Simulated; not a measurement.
# ScF6Li2, r2SCAN: a self-consistent calculation at fixed positions

Program: an electronic-structure code (development build), plane waves with its own PAW datasets. The cell is a known structure type with other elements put in, then strained and with its atoms displaced. It was generated, and needn't be a real material.

## Input

Lengths are in Å, energies in eV and positions fractional. Keys for the starting density, mixing and convergence are left out.

```yaml
crystal:
  lattice:
    - [2.490196, 4.138724, -0.100652]
    - [-2.468851, 4.1264, 0.029037]
    - [-0.120643, -0.038463, 4.433078]
  atoms:
    - { symbol: Sc, position: [0.042946, 0.958148, 0.990761] }
    - { symbol: F, position: [0.346903, 0.618492, 0.29311] }
    - { symbol: F, position: [0.011269, 0.335589, 0.228394] }
    - { symbol: F, position: [0.656167, 0.970238, 0.301028] }
    - { symbol: F, position: [0.982984, 0.673767, 0.757332] }
    - { symbol: F, position: [0.712866, 0.332367, 0.728951] }
    - { symbol: F, position: [0.328227, 0.990291, 0.762268] }
    - { symbol: Li, position: [0.346584, 0.336286, 0.494541] }
    - { symbol: Li, position: [0.683206, 0.648653, 0.536488] }
kpoints:
  mp_grid: { grid: [4, 4, 4], shift: [0.5, 0.0, 0.5] }
magnetization:
  spin_polarized: false
scf:
  occupations: { method: fermi_dirac, width: 0.027 }
  lower_state_search: "off"
hamiltonian:
  pseudopotentials: { kind: paw }
  xc: r2scan
basis:
  ecutwfc: 500
```

## Result

- Free energy: -7419.5861 eV per cell, -824.3985 eV per atom (its zero depends on the PAW datasets)
- Energy extrapolated to zero smearing: -7419.5682 eV per cell
- Valence electrons: 59
- k-points at the start of the run: 32
- Spin: not polarised

Electrons near each atom are the smooth valence density's integral over a sphere (radii in Å: Sc 1.40, F 0.96, Li 1.40). The spheres may overlap, only waves up to 11 Å⁻¹ are summed, and the values aren't ionic charges.

| Atom | Electrons |
|---|---|
| Sc 1 | 10.53 |
| F 2 | 6.77 |
| F 3 | 6.66 |
| F 4 | 6.64 |
| F 5 | 6.79 |
| F 6 | 6.73 |
| F 7 | 6.79 |
| Li 8 | 4.69 |
| Li 9 | 5.15 |

Long-wave Fourier components of the smooth valence density, as its integral over the cell times exp(-iG·r), in electrons:

| h k l | d, Å | Re | Im |
|---|---|---|---|
| 0 0 1 | 4.428 | 0.67 | 1.45 |
| 1 0 0 | 4.257 | 6.35 | -1.04 |
| 0 1 0 | 4.241 | 3.65 | 2.46 |
| 1 1 0 | 4.132 | 3.87 | -1.53 |
| 1 0 -1 | 3.156 | 12.8 | -5.68 |
| 0 1 1 | 3.121 | 6.86 | 2.73 |
| 1 1 -1 | 3.047 | 3.46 | -3.98 |
| 0 1 -1 | 3.008 | 8.82 | -1.34 |
| 1 1 1 | 2.995 | 8.99 | -0.65 |
| 1 0 1 | 2.988 | 8.72 | -0.75 |
| 1 -1 0 | 2.477 | -4.69 | -1.59 |
| 2 1 0 | 2.412 | -3.21 | -2.43 |
| 1 2 0 | 2.403 | -9.20 | -1.25 |
| 0 0 2 | 2.214 | -17.1 | 3.66 |

This state isn't known to be the ground state.
